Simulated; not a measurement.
# CH, CAM-B3LYP: a self-consistent calculation at fixed positions

Program: an electronic-structure code (development build), plane waves with its own PAW datasets. The system is an isolated atom, molecule or cluster in a periodic box.

## Input

Lengths are in Å, energies in eV and positions fractional. Keys for the starting density, mixing and convergence are left out.

```yaml
crystal:
  lattice:
    - [9.380832, 0.0, 0.0]
    - [0.0, 9.380832, 0.0]
    - [0.0, 0.0, 9.380832]
  atoms:
    - { symbol: C, position: [0.5, 0.5, 0.438630855], spin: 1.0 }
    - { symbol: H, position: [0.5, 0.5, 0.561369145], spin: 0.0 }
kpoints:
  mp_grid: { grid: [1, 1, 1], shift: [0, 0, 0] }
magnetization:
  spin_polarized: true
scf:
  occupations: { method: fermi_dirac, width: 0.0453 }
hamiltonian:
  pseudopotentials: { kind: paw }
  xc: cam_b3lyp
basis:
  ecutwfc: 420
```

## Result

- Free energy: -261.4249 eV per cell, -130.7125 eV per atom (its zero depends on the PAW datasets)
- Valence electrons: 5
- Spin: collinear
- Total spin moment of the cell: about 1.0 μB

Electrons near each atom are the smooth valence density's integral over a sphere (radii in Å: C 1.06, H 0.66). The spheres may overlap, only waves up to 11 Å⁻¹ are summed, and the values aren't ionic charges. The spin moments are the program's own, from other spheres that don't overlap.

| Atom | Electrons | Spin moment, μB |
|---|---|---|
| C 1 | 3.24 | 0.23 |
| H 2 | 0.82 | 0.00 |

Long-wave Fourier components of the smooth valence density, as its integral over the cell times exp(-iG·r), in electrons:

| h k l | d, Å | Re | Im |
|---|---|---|---|
| 0 0 1 | 9.381 | -4.27 | -1.21 |
| 0 1 0 | 9.381 | -4.73 | 0.00 |
| 1 0 0 | 9.381 | -4.66 | 0.00 |
| 0 1 1 | 6.633 | 4.05 | 1.13 |
| 0 1 -1 | 6.633 | 4.05 | -1.13 |
| 1 0 1 | 6.633 | 3.99 | 1.11 |
| 1 0 -1 | 6.633 | 3.99 | -1.11 |
| 1 1 0 | 6.633 | 4.37 | 0.00 |
| 1 -1 0 | 6.633 | 4.47 | 0.00 |
| 1 1 1 | 5.416 | -3.75 | -1.02 |
| 1 1 -1 | 5.416 | -3.75 | 1.02 |
| 1 -1 1 | 5.416 | -3.84 | -1.06 |
| 1 -1 -1 | 5.416 | -3.84 | 1.06 |
| 0 0 2 | 4.690 | 2.59 | 1.68 |

This state isn't known to be the ground state.
